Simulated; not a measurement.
# MgZn3, r2SCAN: a self-consistent calculation at fixed positions

Program: an electronic-structure code (development build), plane waves with its own PAW datasets. The cell is a known structure type with other elements put in, then strained and with its atoms displaced. It was generated, and needn't be a real material.

## Input

Lengths are in Å, energies in eV and positions fractional. Keys for the starting density, mixing and convergence are left out.

```yaml
crystal:
  lattice:
    - [0.038367, 3.094713, 3.105805]
    - [3.054058, 0.03346, 3.110713]
    - [3.090972, 3.136535, -0.003455]
  atoms:
    - { symbol: Mg, position: [0.000462, 0.992652, 0.992896] }
    - { symbol: Zn, position: [0.502526, 0.512587, 0.485126] }
    - { symbol: Zn, position: [0.24682, 0.255979, 0.244622] }
    - { symbol: Zn, position: [0.743521, 0.746377, 0.769968] }
kpoints:
  mp_grid: { grid: [5, 5, 5], shift: [0.5, 0.0, 0.0] }
magnetization:
  spin_polarized: false
scf:
  occupations: { method: fermi_dirac, width: 0.0145 }
  lower_state_search: "off"
hamiltonian:
  pseudopotentials: { kind: paw }
  xc: r2scan
basis:
  ecutwfc: 500
```

## Result

- Free energy: -11903.3007 eV per cell, -2975.8252 eV per atom (its zero depends on the PAW datasets)
- Energy extrapolated to zero smearing: -11903.3000 eV per cell
- Valence electrons: 46
- k-points at the start of the run: 63
- Spin: not polarised

Electrons near each atom are the smooth valence density's integral over a sphere (radii in Å: Mg 1.40, Zn 1.40). The spheres may overlap, only waves up to 11 Å⁻¹ are summed, and the values aren't ionic charges.

| Atom | Electrons |
|---|---|
| Mg 1 | 9.14 |
| Zn 2 | 11.37 |
| Zn 3 | 11.39 |
| Zn 4 | 11.41 |

Long-wave Fourier components of the smooth valence density, as its integral over the cell times exp(-iG·r), in electrons:

| h k l | d, Å | Re | Im |
|---|---|---|---|
| 0 0 1 | 3.596 | -0.11 | -0.59 |
| 1 1 1 | 3.591 | -2.37 | 0.71 |
| 0 1 0 | 3.539 | -2.13 | 1.09 |
| 1 0 0 | 3.531 | -1.78 | 0.12 |
| 1 1 0 | 3.110 | -1.46 | -0.90 |
| 1 0 1 | 3.098 | -1.41 | 1.24 |
| 0 1 1 | 3.053 | -1.39 | 1.69 |
| 1 1 2 | 2.202 | 26.4 | 0.49 |
| 0 1 -1 | 2.198 | 26.4 | -0.64 |
| 2 1 1 | 2.192 | 26.5 | 0.49 |
| 1 2 1 | 2.179 | 26.3 | -0.16 |
| 1 0 -1 | 2.178 | 26.2 | 0.00 |
| 1 -1 0 | 2.148 | 26.1 | 0.64 |
| 1 0 2 | 1.880 | -2.22 | -0.44 |

This state isn't known to be the ground state.
